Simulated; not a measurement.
# Ca2C2N4, PBE: a self-consistent calculation at fixed positions

Program: an electronic-structure code (development build), plane waves with its own PAW datasets. The cell is disordered. It was generated, and needn't be a real material.

## Input

Lengths are in Å, energies in eV and positions fractional. Keys for the starting density, mixing and convergence are left out.

```yaml
crystal:
  lattice:
    - [4.480597, -0.163241, -0.701157]
    - [0.001084, 5.518321, 0.193381]
    - [0.27053, 0.627309, 5.234099]
  atoms:
    - { symbol: Ca, position: [0.560123, 0.824138, 0.191491] }
    - { symbol: Ca, position: [0.381433, 0.380843, 0.804404] }
    - { symbol: C, position: [0.890201, 0.667714, 0.796514] }
    - { symbol: C, position: [0.928262, 0.044665, 0.729869] }
    - { symbol: "N", position: [0.127578, 0.835633, 0.510337] }
    - { symbol: "N", position: [0.457128, 0.267358, 0.332244] }
    - { symbol: "N", position: [0.843679, 0.379548, 0.510948] }
    - { symbol: "N", position: [0.972737, 0.193183, 0.126792] }
kpoints:
  mp_grid: { grid: [4, 4, 4], shift: [0.0, 0.5, 0.0] }
magnetization:
  spin_polarized: false
scf:
  occupations: { method: gaussian, width: 0.0155 }
  lower_state_search: "off"
hamiltonian:
  pseudopotentials: { kind: paw }
  xc: pbe
basis:
  ecutwfc: 420
```

## Result

- Free energy: -5654.6325 eV per cell, -706.8291 eV per atom (its zero depends on the PAW datasets)
- Energy extrapolated to zero smearing: -5654.6323 eV per cell
- Valence electrons: 48
- k-points at the start of the run: 32
- Spin: not polarised

Electrons near each atom are the smooth valence density's integral over a sphere (radii in Å: Ca 1.40, C 1.06, N 1.02). The spheres may overlap, only waves up to 11 Å⁻¹ are summed, and the values aren't ionic charges.

| Atom | Electrons |
|---|---|
| Ca 1 | 8.27 |
| Ca 2 | 8.38 |
| C 3 | 3.16 |
| C 4 | 3.11 |
| N 5 | 4.31 |
| N 6 | 4.30 |
| N 7 | 4.28 |
| N 8 | 4.22 |

Long-wave Fourier components of the smooth valence density, as the integral over the cell of the density times exp(-iG·r), in electrons:

| h k l | d, Å | Re | Im |
|---|---|---|---|
| 0 1 0 | 5.455 | -0.63 | -4.29 |
| 0 0 1 | 5.189 | -1.95 | 0.02 |
| 1 0 0 | 4.511 | -1.61 | 1.07 |
| 0 1 1 | 4.077 | 2.92 | -6.98 |
| 1 0 -1 | 3.590 | -6.59 | -5.73 |
| 1 -1 0 | 3.520 | 5.64 | 1.17 |
| 0 1 -1 | 3.506 | -1.43 | 6.43 |
| 1 1 0 | 3.434 | 1.23 | 1.20 |
| 1 0 1 | 3.244 | -0.38 | 6.09 |
| 1 -1 -1 | 3.186 | -0.18 | 2.99 |
| 1 1 1 | 2.886 | -12.7 | 3.48 |
| 1 1 -1 | 2.841 | 4.01 | -4.10 |
| 0 2 0 | 2.727 | -8.27 | 10.9 |
| 1 -1 1 | 2.700 | 10.2 | 13.4 |

This state isn't known to be the ground state.
